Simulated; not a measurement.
# Zr2Pd, a composed functional: a self-consistent calculation at fixed positions

Program: an electronic-structure code (development build), plane waves with its own PAW datasets. The cell is a known structure type with other elements put in, at an estimated volume. It was generated, and needn't be a real material.

## Input

Lengths are in Å, energies in eV and positions fractional. Keys for the starting density, mixing and convergence are left out.

```yaml
crystal:
  lattice:
    - [0.0, 3.19493663, 0.0]
    - [3.19493663, 0.0, 0.0]
    - [1.59746831, 1.59746831, -5.61457468]
  atoms:
    - { symbol: Zr, position: [0.34, 0.34, 0.32] }
    - { symbol: Zr, position: [0.66, 0.66, 0.68] }
    - { symbol: Pd, position: [0.0, 0.0, 0.0] }
kpoints:
  mp_grid: { grid: [6, 6, 3], shift: [0.0, 0.0, 0.5] }
magnetization:
  spin_polarized: false
scf:
  occupations: { method: gaussian, width: 0.0816 }
  lower_state_search: "off"
hamiltonian:
  pseudopotentials: { kind: paw }
  xc: { exchange: { b88: 0.12, slater: 0.88 }, correlation: pbe }
basis:
  ecutwfc: 420
```

## Result

- Free energy: -14923.6178 eV per cell, -4974.5393 eV per atom (its zero depends on the PAW datasets)
- Energy extrapolated to zero smearing: -14923.6106 eV per cell
- Valence electrons: 42
- k-points at the start of the run: 34
- Spin: not polarised

Electrons near each atom are the smooth valence density's integral over a sphere (radii in Å: Zr 1.40, Pd 1.40). The spheres may overlap, only waves up to 11 Å⁻¹ are summed, and the values aren't ionic charges.

| Atom | Electrons |
|---|---|
| Zr 1 | 10.14 |
| Zr 2 | 10.14 |
| Pd 3 | 17.38 |

Long-wave Fourier components of the smooth valence density, as its integral over the cell times exp(-iG·r), in electrons:

| h k l | d, Å | Re | Im |
|---|---|---|---|
| 0 0 1 | 5.615 | 7.56 | 0.00 |
| 0 1 0 | 3.073 | 5.36 | 0.00 |
| 0 1 1 | 3.073 | 5.36 | 0.00 |
| 1 0 0 | 3.073 | 5.36 | 0.00 |
| 1 0 1 | 3.073 | 5.36 | 0.00 |
| 0 0 2 | 2.807 | 4.13 | 0.00 |
| 0 1 -1 | 2.430 | 18.2 | 0.00 |
| 1 0 -1 | 2.430 | 18.2 | 0.00 |
| 0 1 2 | 2.430 | 18.2 | 0.00 |
| 1 0 2 | 2.430 | 18.2 | 0.00 |
| 1 -1 0 | 2.259 | 16.5 | 0.00 |
| 1 1 1 | 2.259 | 16.5 | 0.00 |
| 1 1 0 | 2.096 | 4.96 | 0.00 |
| 1 1 2 | 2.096 | 4.95 | 0.00 |

This state isn't known to be the ground state.
